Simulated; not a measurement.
# GaGd, PBE: a self-consistent calculation at fixed positions

Program: an electronic-structure code (development build), plane waves with its own PAW datasets. The cell is a known structure type with other elements put in, at an estimated volume. It was generated, and needn't be a real material.

## Input

Lengths are in Å, energies in eV and positions fractional. Keys for the starting density, mixing and convergence are left out.

```yaml
crystal:
  lattice:
    - [3.663535, 0.0, 0.0]
    - [0.0, 3.663535, 0.0]
    - [0.0, 0.0, 3.663535]
  atoms:
    - { symbol: Ga, position: [0.5, 0.5, 0.5] }
    - { symbol: Gd, position: [0.0, 0.0, 0.0] }
kpoints:
  mp_grid: { grid: [5, 5, 5], shift: [0.5, 0.5, 0.5] }
magnetization:
  spin_polarized: false
scf:
  occupations: { method: methfessel_paxton, width: 0.0358 }
  lower_state_search: "off"
hamiltonian:
  pseudopotentials: { kind: paw }
  xc: pbe
basis:
  ecutwfc: 420
```

## Result

- Free energy: -13109.0821 eV per cell, -6554.5411 eV per atom (its zero depends on the PAW datasets)
- Energy extrapolated to zero smearing: -13109.0821 eV per cell
- Valence electrons: 31
- k-points at the start of the run: 10
- Spin: not polarised

Electrons near each atom are the smooth valence density's integral over a sphere (radii in Å: Ga 1.40, Gd 1.40). The spheres may overlap, only waves up to 11 Å⁻¹ are summed, and the values aren't ionic charges.

| Atom | Electrons |
|---|---|
| Ga 1 | 11.98 |
| Gd 2 | 15.81 |

Long-wave Fourier components of the smooth valence density, as the integral over the cell of the density times exp(-iG·r), in electrons:

| h k l | d, Å | Re | Im |
|---|---|---|---|
| 0 0 1 | 3.663 | 2.14 | 0.00 |
| 0 1 0 | 3.663 | 2.14 | 0.00 |
| 1 0 0 | 3.663 | 2.14 | 0.00 |
| 0 1 1 | 2.591 | 17.5 | 0.00 |
| 0 1 -1 | 2.591 | 17.5 | 0.00 |
| 1 0 1 | 2.591 | 17.5 | 0.00 |
| 1 0 -1 | 2.591 | 17.5 | 0.00 |
| 1 1 0 | 2.591 | 17.5 | 0.00 |
| 1 -1 0 | 2.591 | 17.5 | 0.00 |
| 1 1 1 | 2.115 | 0.12 | 0.00 |
| 1 1 -1 | 2.115 | 0.12 | 0.00 |
| 1 -1 1 | 2.115 | 0.12 | 0.00 |
| 1 -1 -1 | 2.115 | 0.12 | 0.00 |
| 0 0 2 | 1.832 | 12.2 | 0.00 |

A later search on this cell and these settings reached a state 20 meV per atom lower, so the state above isn't the ground state. Spin polarisation was switched off, and a magnetic state may lie much lower.
